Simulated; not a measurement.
# BiCs2NaF6, PBE: a self-consistent calculation at fixed positions

Program: an electronic-structure code (development build), plane waves with its own PAW datasets. The cell is a known structure type with other elements put in, then strained and with its atoms displaced. It was generated, and needn't be a real material.

## Input

Lengths are in Å, energies in eV and positions fractional. Keys for the starting density, mixing and convergence are left out.

```yaml
crystal:
  lattice:
    - [-0.06599, 4.551409, 4.487709]
    - [4.469743, -0.107214, 4.528934]
    - [4.439257, 4.562148, -0.076728]
  atoms:
    - { symbol: Bi, position: [0.967201, 0.045513, 0.025765] }
    - { symbol: Cs, position: [0.322617, 0.242032, 0.237099] }
    - { symbol: Cs, position: [0.779273, 0.765274, 0.712352] }
    - { symbol: Na, position: [0.536709, 0.489367, 0.524707] }
    - { symbol: F, position: [0.713791, 0.235278, 0.261454] }
    - { symbol: F, position: [0.221553, 0.79181, 0.250536] }
    - { symbol: F, position: [0.265689, 0.688577, 0.811138] }
    - { symbol: F, position: [0.765114, 0.268285, 0.789433] }
    - { symbol: F, position: [0.2443, 0.242652, 0.770447] }
    - { symbol: F, position: [0.794338, 0.711988, 0.197411] }
kpoints:
  mp_grid: { grid: [4, 4, 4], shift: [0.0, 0.0, 0.5] }
magnetization:
  spin_polarized: false
scf:
  occupations: { method: fermi_dirac }
  lower_state_search: "off"
hamiltonian:
  pseudopotentials: { kind: paw }
  xc: pbe
basis:
  ecutwfc: 420
```

## Result

- Free energy: -30082.3154 eV per cell, -3008.2315 eV per atom (its zero depends on the PAW datasets)
- Energy extrapolated to zero smearing: -30082.3154 eV per cell
- Valence electrons: 84
- k-points at the start of the run: 32
- Spin: not polarised

Electrons near each atom are the smooth valence density's integral over a sphere (radii in Å: Bi 1.40, Cs 1.40, Na 1.40, F 0.96). The spheres may overlap, only waves up to 11 Å⁻¹ are summed, and the values aren't ionic charges.

| Atom | Electrons |
|---|---|
| Bi 1 | 13.03 |
| Cs 2 | 6.74 |
| Cs 3 | 6.71 |
| Na 4 | 8.38 |
| F 5 | 6.81 |
| F 6 | 6.70 |
| F 7 | 6.67 |
| F 8 | 6.77 |
| F 9 | 6.70 |
| F 10 | 6.68 |

Long-wave Fourier components of the smooth valence density, as its integral over the cell times exp(-iG·r), in electrons:

| h k l | d, Å | Re | Im |
|---|---|---|---|
| 0 1 0 | 5.318 | 1.92 | -4.32 |
| 0 0 1 | 5.271 | 9.34 | -1.12 |
| 1 0 0 | 5.257 | 3.78 | 4.12 |
| 1 1 1 | 5.155 | 7.68 | -1.15 |
| 1 0 1 | 4.608 | 20.0 | -1.96 |
| 1 1 0 | 4.545 | 20.2 | 3.23 |
| 0 1 1 | 4.487 | 17.8 | -7.85 |
| 0 1 -1 | 3.279 | 9.15 | 4.49 |
| 1 -1 0 | 3.250 | 9.58 | -3.63 |
| 1 0 -1 | 3.206 | 10.6 | 0.31 |
| 2 1 1 | 3.195 | 8.58 | -3.07 |
| 1 1 2 | 3.181 | 9.86 | 1.70 |
| 1 2 1 | 3.180 | 9.07 | -18.7 |
| 1 -1 1 | 2.803 | -8.53 | 6.90 |

This state isn't known to be the ground state.
